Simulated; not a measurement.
# OsC3O3, r2SCAN: a self-consistent calculation at fixed positions

Program: an electronic-structure code (development build), plane waves with its own PAW datasets. The system is an isolated atom, molecule or cluster in a periodic box.

## Input

Lengths are in Å, energies in eV and positions fractional. Keys for the starting density, mixing and convergence are left out.

```yaml
crystal:
  lattice:
    - [16.532883, 0.0, 0.0]
    - [0.0, 16.532883, 0.0]
    - [0.0, 0.0, 16.532883]
  atoms:
    - { symbol: Os, position: [0.5, 0.5, 0.5], spin: 2 }
    - { symbol: C, position: [0.625415455, 0.5, 0.5] }
    - { symbol: O, position: [0.694973802, 0.5, 0.5] }
    - { symbol: C, position: [0.437292272, 0.60861297, 0.5] }
    - { symbol: O, position: [0.402513099, 0.668852265, 0.5] }
    - { symbol: C, position: [0.437292272, 0.39138703, 0.5] }
    - { symbol: O, position: [0.402513099, 0.331147735, 0.5] }
kpoints:
  mp_grid: { grid: [1, 1, 1], shift: [0.0, 0.0, 0.0] }
magnetization:
  spin_polarized: true
scf:
  occupations: { method: gaussian, width: 0.0595 }
hamiltonian:
  pseudopotentials: { kind: paw }
  xc: r2scan
basis:
  ecutwfc: 500
```

## Result

- Free energy: -13850.3446 eV per cell, -1978.6207 eV per atom (its zero depends on the PAW datasets)
- Energy extrapolated to zero smearing: -13850.3446 eV per cell
- Valence electrons: 46
- k-points at the start of the run: 1
- Spin: collinear
- Total spin moment of the cell: about 2.0 μB

Electrons near each atom are the smooth valence density's integral over a sphere (radii in Å: Os 1.40, C 1.06, O 0.95). The spheres may overlap, only waves up to 11 Å⁻¹ are summed, and the values aren't ionic charges. The spin moments are the program's own, from other spheres that don't overlap.

| Atom | Electrons | Spin moment, μB |
|---|---|---|
| Os 1 | 14.76 | 0.84 |
| C 2 | 4.81 | 0.00 |
| O 3 | 6.00 | -0.01 |
| C 4 | 4.82 | 0.00 |
| O 5 | 5.99 | 0.04 |
| C 6 | 4.82 | 0.00 |
| O 7 | 5.99 | 0.04 |

Long-wave Fourier components of the smooth valence density, as its integral over the cell times exp(-iG·r), in electrons:

| h k l | d, Å | Re | Im |
|---|---|---|---|
| 0 0 1 | 16.533 | -45.2 | 0.00 |
| 0 1 0 | 16.533 | -37.3 | 0.00 |
| 1 0 0 | 16.533 | -37.3 | -1.42 |
| 0 1 1 | 11.691 | 36.6 | 0.00 |
| 0 1 -1 | 11.691 | 36.6 | 0.00 |
| 1 0 1 | 11.691 | 36.6 | 1.40 |
| 1 0 -1 | 11.691 | 36.6 | 1.40 |
| 1 1 0 | 11.691 | 30.1 | -2.75 |
| 1 -1 0 | 11.691 | 30.1 | -2.75 |
| 1 1 1 | 9.545 | -29.5 | 2.71 |
| 1 1 -1 | 9.545 | -29.5 | 2.71 |
| 1 -1 1 | 9.545 | -29.5 | 2.71 |
| 1 -1 -1 | 9.545 | -29.5 | 2.71 |
| 0 0 2 | 8.266 | 43.0 | 0.00 |

This state isn't known to be the ground state.
